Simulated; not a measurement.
# Cd2Nd4S8, r2SCAN: a self-consistent calculation at fixed positions

Program: an electronic-structure code (development build), plane waves with its own PAW datasets. The cell is a known structure type with other elements put in, then strained and with its atoms displaced. It was generated, and needn't be a real material.

## Input

Lengths are in Å, energies in eV and positions fractional. Keys for the starting density, mixing and convergence are left out.

```yaml
crystal:
  lattice:
    - [0.042054, 5.909468, 5.760607]
    - [5.847992, 0.013438, 5.789223]
    - [5.839651, 5.929743, 0.021778]
  atoms:
    - { symbol: Cd, position: [0.126187, 0.11762, 0.128708] }
    - { symbol: Cd, position: [0.876311, 0.868786, 0.882998] }
    - { symbol: Nd, position: [0.509373, 0.487406, 0.504654] }
    - { symbol: Nd, position: [0.997282, 0.509063, 0.504783] }
    - { symbol: Nd, position: [0.490733, 0.503655, 0.006677] }
    - { symbol: Nd, position: [0.485776, 0.99468, 0.500389] }
    - { symbol: S, position: [0.261272, 0.264447, 0.24537] }
    - { symbol: S, position: [0.28652, 0.736017, 0.737006] }
    - { symbol: S, position: [0.255188, 0.259622, 0.720572] }
    - { symbol: S, position: [0.742817, 0.269149, 0.738618] }
    - { symbol: S, position: [0.722545, 0.254792, 0.255978] }
    - { symbol: S, position: [0.735829, 0.739233, 0.74876] }
    - { symbol: S, position: [0.256634, 0.733444, 0.247331] }
    - { symbol: S, position: [0.740412, 0.730084, 0.284795] }
kpoints:
  mp_grid: { grid: [3, 3, 3], shift: [0.5, 0.5, 0.5] }
magnetization:
  spin_polarized: false
scf:
  occupations: { method: fermi_dirac }
  lower_state_search: standard
hamiltonian:
  pseudopotentials: { kind: paw }
  xc: r2scan
basis:
  ecutwfc: 500
```

## Result

- Free energy: -53177.8554 eV per cell, -3798.4182 eV per atom (its zero depends on the PAW datasets)
- Energy extrapolated to zero smearing: -53177.1444 eV per cell
- Valence electrons: 144
- k-points at the start of the run: 14
- Spin: not polarised

Electrons near each atom are the smooth valence density's integral over a sphere (radii in Å: Cd 1.40, Nd 1.40, S 1.32). The spheres may overlap, only waves up to 11 Å⁻¹ are summed, and the values aren't ionic charges.

| Atom | Electrons |
|---|---|
| Cd 1 | 18.51 |
| Cd 2 | 18.47 |
| Nd 3 | 11.47 |
| Nd 4 | 11.45 |
| Nd 5 | 11.48 |
| Nd 6 | 11.47 |
| S 7 | 5.37 |
| S 8 | 5.41 |
| S 9 | 5.37 |
| S 10 | 5.35 |
| S 11 | 5.35 |
| S 12 | 5.36 |
| S 13 | 5.38 |
| S 14 | 5.38 |

Long-wave Fourier components of the smooth valence density, as the integral over the cell of the density times exp(-iG·r), in electrons:

| h k l | d, Å | Re | Im |
|---|---|---|---|
| 1 1 1 | 6.764 | 1.35 | 0.71 |
| 0 1 0 | 6.744 | -0.96 | 1.43 |
| 0 0 1 | 6.730 | -0.05 | -0.71 |
| 1 0 0 | 6.699 | -1.25 | -0.95 |
| 1 0 1 | 5.913 | 0.23 | -0.92 |
| 0 1 1 | 5.823 | 0.57 | -0.10 |
| 1 1 0 | 5.764 | 0.34 | -0.79 |
| 1 1 2 | 4.161 | -31.8 | -0.38 |
| 1 -1 0 | 4.137 | 31.8 | -2.87 |
| 0 1 -1 | 4.130 | 31.8 | 2.59 |
| 2 1 1 | 4.125 | -31.9 | -3.63 |
| 1 2 1 | 4.114 | -31.8 | 1.46 |
| 1 0 -1 | 4.079 | 31.9 | -0.10 |
| 2 1 2 | 3.559 | -35.6 | 4.00 |

This state isn't known to be the ground state. Spin polarisation was switched off, and a magnetic state may lie much lower.
